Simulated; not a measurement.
# Na5SCoO2, PBE: a self-consistent calculation at fixed positions

Program: an electronic-structure code (development build), plane waves with its own PAW datasets. The cell is strained, with displaced atoms. It was generated, and needn't be a real material.

## Input

Lengths are in Å, energies in eV and positions fractional. Keys for the starting density, mixing and convergence are left out.

```yaml
crystal:
  lattice:
    - [4.656336, -0.057186, 0.001736]
    - [-0.057186, 4.65502, -0.002951]
    - [0.003041, -0.005171, 8.040815]
  atoms:
    - { symbol: Na, position: [0.973716, 0.994015, 0.510801] }
    - { symbol: S, position: [0.499774, 0.468209, 0.498982] }
    - { symbol: Na, position: [0.972189, 0.482517, 0.275902] }
    - { symbol: Na, position: [0.520755, 0.001145, 0.254666] }
    - { symbol: Na, position: [0.032424, 0.489528, 0.721159] }
    - { symbol: Na, position: [0.485126, 0.990653, 0.752979] }
    - { symbol: Co, position: [0.961938, 0.978304, 0.010425] }
    - { symbol: O, position: [0.997082, 0.014816, 0.223834] }
    - { symbol: O, position: [0.035183, 0.018773, 0.813233] }
kpoints:
  mp_grid: { grid: [4, 4, 3], shift: [0.5, 0.5, 0.0] }
magnetization:
  spin_polarized: false
scf:
  occupations: { method: fermi_dirac }
  lower_state_search: "off"
hamiltonian:
  pseudopotentials: { kind: paw }
  xc: pbe
basis:
  ecutwfc: 420
```

## Result

- Free energy: -14598.3370 eV per cell, -1622.0374 eV per atom (its zero depends on the PAW datasets)
- Energy extrapolated to zero smearing: -14598.1906 eV per cell
- Valence electrons: 80
- k-points at the start of the run: 24
- Spin: not polarised

Electrons near each atom are the smooth valence density's integral over a sphere (radii in Å: Na 1.40, S 1.32, Co 1.39, O 0.95). The spheres may overlap, only waves up to 11 Å⁻¹ are summed, and the values aren't ionic charges.

| Atom | Electrons |
|---|---|
| Na 1 | 8.33 |
| S 2 | 5.26 |
| Na 3 | 8.37 |
| Na 4 | 8.37 |
| Na 5 | 8.33 |
| Na 6 | 8.37 |
| Co 7 | 17.89 |
| O 8 | 5.69 |
| O 9 | 5.76 |

Long-wave Fourier components of the smooth valence density, as its integral over the cell times exp(-iG·r), in electrons:

| h k l | d, Å | Re | Im |
|---|---|---|---|
| 0 0 1 | 8.041 | 2.60 | -0.97 |
| 1 0 0 | 4.655 | 28.1 | 3.79 |
| 0 1 0 | 4.654 | 28.9 | -0.69 |
| 0 1 -1 | 4.030 | 16.5 | 3.20 |
| 1 0 1 | 4.030 | 16.6 | 0.83 |
| 1 0 -1 | 4.027 | 5.28 | 2.78 |
| 0 1 1 | 4.026 | 15.3 | 1.62 |
| 0 0 2 | 4.020 | -11.8 | -0.28 |
| 1 -1 0 | 3.333 | 5.21 | 3.66 |
| 1 1 0 | 3.252 | 4.00 | 3.73 |
| 1 -1 1 | 3.080 | 7.78 | 0.15 |
| 1 -1 -1 | 3.077 | 8.09 | 1.10 |
| 0 1 -2 | 3.044 | 7.37 | 2.89 |
| 1 0 2 | 3.044 | 9.70 | 3.02 |

This state isn't known to be the ground state.
